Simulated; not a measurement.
# YTe4Ti2, r2SCAN: a self-consistent calculation at fixed positions

Program: an electronic-structure code (development build), plane waves with its own PAW datasets. The cell is a known structure type with other elements put in, at an estimated volume. It was generated, and needn't be a real material.

## Input

Lengths are in Å, energies in eV and positions fractional. Keys for the starting density, mixing and convergence are left out.

```yaml
crystal:
  lattice:
    - [-3.859249, 3.859249, 3.153176]
    - [3.859249, -3.859249, 3.153176]
    - [3.859249, 3.859249, -3.153176]
  atoms:
    - { symbol: "Y", position: [0.0, 0.0, 0.0] }
    - { symbol: Te, position: [0.303, 0.303, 0.606] }
    - { symbol: Te, position: [0.303, 0.697, 0.0] }
    - { symbol: Te, position: [0.697, 0.697, 0.394] }
    - { symbol: Te, position: [0.697, 0.303, 0.0] }
    - { symbol: Ti, position: [0.75, 0.25, 0.5] }
    - { symbol: Ti, position: [0.25, 0.75, 0.5] }
kpoints:
  mp_grid: { grid: [4, 4, 4], shift: [0.5, 0.5, 0.5] }
magnetization:
  spin_polarized: false
scf:
  occupations: { method: fermi_dirac }
  lower_state_search: "off"
hamiltonian:
  pseudopotentials: { kind: paw }
  xc: r2scan
basis:
  ecutwfc: 500
```

## Result

- Free energy: -36848.9671 eV per cell, -5264.1382 eV per atom (its zero depends on the PAW datasets)
- Energy extrapolated to zero smearing: -36848.8307 eV per cell
- Valence electrons: 99
- k-points at the start of the run: 11
- Spin: not polarised

Electrons near each atom are the smooth valence density's integral over a sphere (radii in Å: Y 1.40, Te 1.40, Ti 1.40). The spheres may overlap, only waves up to 11 Å⁻¹ are summed, and the values aren't ionic charges.

| Atom | Electrons |
|---|---|
| Y 1 | 8.62 |
| Te 2 | 14.13 |
| Te 3 | 14.13 |
| Te 4 | 14.13 |
| Te 5 | 14.13 |
| Ti 6 | 10.48 |
| Ti 7 | 10.48 |

Long-wave Fourier components of the smooth valence density, as its integral over the cell times exp(-iG·r), in electrons:

| h k l | d, Å | Re | Im |
|---|---|---|---|
| 0 0 1 | 5.458 | -6.09 | 0.00 |
| 1 -1 0 | 5.458 | -6.09 | 0.00 |
| 0 1 0 | 4.884 | -8.92 | 0.00 |
| 0 1 -1 | 4.884 | -8.92 | 0.00 |
| 1 0 0 | 4.884 | -8.92 | 0.00 |
| 1 0 -1 | 4.884 | -8.92 | 0.00 |
| 1 -1 1 | 3.859 | -12.0 | 0.00 |
| 1 -1 -1 | 3.859 | -12.0 | 0.00 |
| 1 1 -1 | 3.153 | 29.9 | 0.00 |
| 0 1 1 | 3.028 | 14.8 | 0.00 |
| 0 1 -2 | 3.028 | 14.8 | 0.00 |
| 1 0 1 | 3.028 | 14.8 | 0.00 |
| 1 0 -2 | 3.028 | 14.8 | 0.00 |
| 1 -2 0 | 3.028 | 14.8 | 0.00 |

This state isn't known to be the ground state.
